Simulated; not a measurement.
# Ag2O4In2, PBEsol: a self-consistent calculation at fixed positions

Program: an electronic-structure code (development build), plane waves with its own PAW datasets. The cell is strained, with displaced atoms. It was generated, and needn't be a real material.

## Input

Lengths are in Å, energies in eV and positions fractional. Keys for the starting density, mixing and convergence are left out.

```yaml
crystal:
  lattice:
    - [5.054827, 2.873484, 0.010666]
    - [-1.689399, 2.881203, 0.007829]
    - [0.004952, -1.900583, 6.367747]
  atoms:
    - { symbol: Ag, position: [0.98539, 0.994455, 0.98063] }
    - { symbol: Ag, position: [0.490761, 0.541048, 0.041732] }
    - { symbol: O, position: [0.090924, 0.145392, 0.325514] }
    - { symbol: O, position: [0.54584, 0.678342, 0.32336] }
    - { symbol: O, position: [0.449306, 0.235593, 0.646287] }
    - { symbol: O, position: [0.90366, 0.867155, 0.665481] }
    - { symbol: In, position: [0.2508, 0.676068, 0.492629] }
    - { symbol: In, position: [0.747577, 0.253984, 0.515298] }
kpoints:
  mp_grid: { grid: [3, 6, 3], shift: [0.0, 0.5, 0.5] }
magnetization:
  spin_polarized: false
scf:
  occupations: { method: gaussian, width: 0.0636 }
  lower_state_search: "off"
hamiltonian:
  pseudopotentials: { kind: paw }
  xc: pbesol
basis:
  ecutwfc: 420
```

## Result

- Free energy: -28334.7796 eV per cell, -3541.8475 eV per atom (its zero depends on the PAW datasets)
- Energy extrapolated to zero smearing: -28334.7796 eV per cell
- Valence electrons: 88
- k-points at the start of the run: 27
- Spin: not polarised

Electrons near each atom are the smooth valence density's integral over a sphere (radii in Å: Ag 1.40, O 0.95, In 1.40). The spheres may overlap, only waves up to 11 Å⁻¹ are summed, and the values aren't ionic charges.

| Atom | Electrons |
|---|---|
| Ag 1 | 18.04 |
| Ag 2 | 18.34 |
| O 3 | 5.62 |
| O 4 | 5.75 |
| O 5 | 5.63 |
| O 6 | 5.69 |
| In 7 | 11.71 |
| In 8 | 11.75 |

Long-wave Fourier components of the smooth valence density, as the integral over the cell of the density times exp(-iG·r), in electrons:

| h k l | d, Å | Re | Im |
|---|---|---|---|
| 0 0 1 | 6.373 | -0.09 | -2.56 |
| 1 0 0 | 5.751 | -1.66 | 0.54 |
| 1 0 -1 | 4.620 | 6.02 | -5.54 |
| 1 0 1 | 3.989 | -2.50 | 6.59 |
| 0 1 0 | 3.234 | 1.13 | 2.26 |
| 0 1 -1 | 3.227 | -0.81 | -1.99 |
| 0 0 2 | 3.187 | 30.9 | -5.25 |
| 1 0 -2 | 2.979 | -2.40 | -9.72 |
| 1 -1 0 | 2.881 | 22.3 | 6.87 |
| 2 0 0 | 2.876 | 20.1 | 3.83 |
| 1 1 -1 | 2.845 | 25.2 | -1.56 |
| 1 -1 1 | 2.785 | 39.4 | -1.34 |
| 2 0 -1 | 2.778 | 42.5 | 5.56 |
| 1 1 0 | 2.761 | 36.4 | 1.88 |

This state isn't known to be the ground state.
